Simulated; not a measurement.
# YbCu2Si2, PBE +U: a self-consistent calculation at fixed positions

Program: an electronic-structure code (development build), plane waves with its own PAW datasets. The cell is a known structure type with other elements put in, at an estimated volume. It was generated, and needn't be a real material.

## Input

Lengths are in Å, energies in eV and positions fractional. Keys for the starting density, mixing and convergence are left out.

```yaml
crystal:
  lattice:
    - [0.0, 3.98328119, 0.0]
    - [3.98328119, 0.0, 0.0]
    - [1.9916411, 1.9916411, -4.77206463]
  atoms:
    - { symbol: Yb, position: [0.0, 0.0, 0.0] }
    - { symbol: Cu, position: [0.75, 0.25, 0.5] }
    - { symbol: Cu, position: [0.25, 0.75, 0.5] }
    - { symbol: Si, position: [0.368, 0.368, 0.264] }
    - { symbol: Si, position: [0.632, 0.632, 0.736] }
kpoints:
  mp_grid: { grid: [5, 5, 4], shift: [0.5, 0.5, 0.5] }
magnetization:
  spin_polarized: true
scf:
  occupations: { method: fermi_dirac }
hamiltonian:
  pseudopotentials: { kind: paw }
  xc: pbe
  hubbard:
    projectors: all-electron-ortho-atomic
    sites:
      - { species: Cu, l: d, u_eff: 4.82 }
      - { species: Yb, l: f, u_eff: 5.75 }
basis:
  ecutwfc: 420
```

## Result

- Free energy: -28317.0587 eV per cell, -5663.4117 eV per atom (its zero depends on the PAW datasets)
- Energy extrapolated to zero smearing: -28317.0327 eV per cell
- Valence electrons: 70
- k-points at the start of the run: 30
- Spin: collinear, with every site's spin moment under 0.01 μB

Electrons near each atom are the smooth valence density's integral over a sphere (radii in Å: Yb 1.40, Cu 1.40, Si 1.40). The spheres may overlap, only waves up to 11 Å⁻¹ are summed, and the values aren't ionic charges.

| Atom | Electrons |
|---|---|
| Yb 1 | 22.21 |
| Cu 2 | 19.09 |
| Cu 3 | 19.09 |
| Si 4 | 3.68 |
| Si 5 | 3.68 |

Long-wave Fourier components of the smooth valence density, as its integral over the cell times exp(-iG·r), in electrons:

| h k l | d, Å | Re | Im |
|---|---|---|---|
| 0 0 1 | 4.772 | -14.1 | 0.00 |
| 0 1 0 | 3.676 | 16.0 | 0.00 |
| 0 1 1 | 3.676 | 16.0 | 0.00 |
| 1 0 0 | 3.676 | 16.0 | 0.00 |
| 1 0 1 | 3.676 | 16.0 | 0.00 |
| 1 -1 0 | 2.817 | -10.7 | 0.00 |
| 1 1 1 | 2.817 | -10.7 | 0.00 |
| 0 1 2 | 2.486 | 15.4 | 0.00 |
| 0 1 -1 | 2.486 | 15.4 | 0.00 |
| 1 0 2 | 2.486 | 15.4 | 0.00 |
| 1 0 -1 | 2.486 | 15.4 | 0.00 |
| 1 1 0 | 2.426 | 40.2 | 0.00 |
| 1 1 2 | 2.426 | 40.2 | 0.00 |
| 1 -1 1 | 2.426 | 40.2 | 0.00 |

This state isn't known to be the ground state.
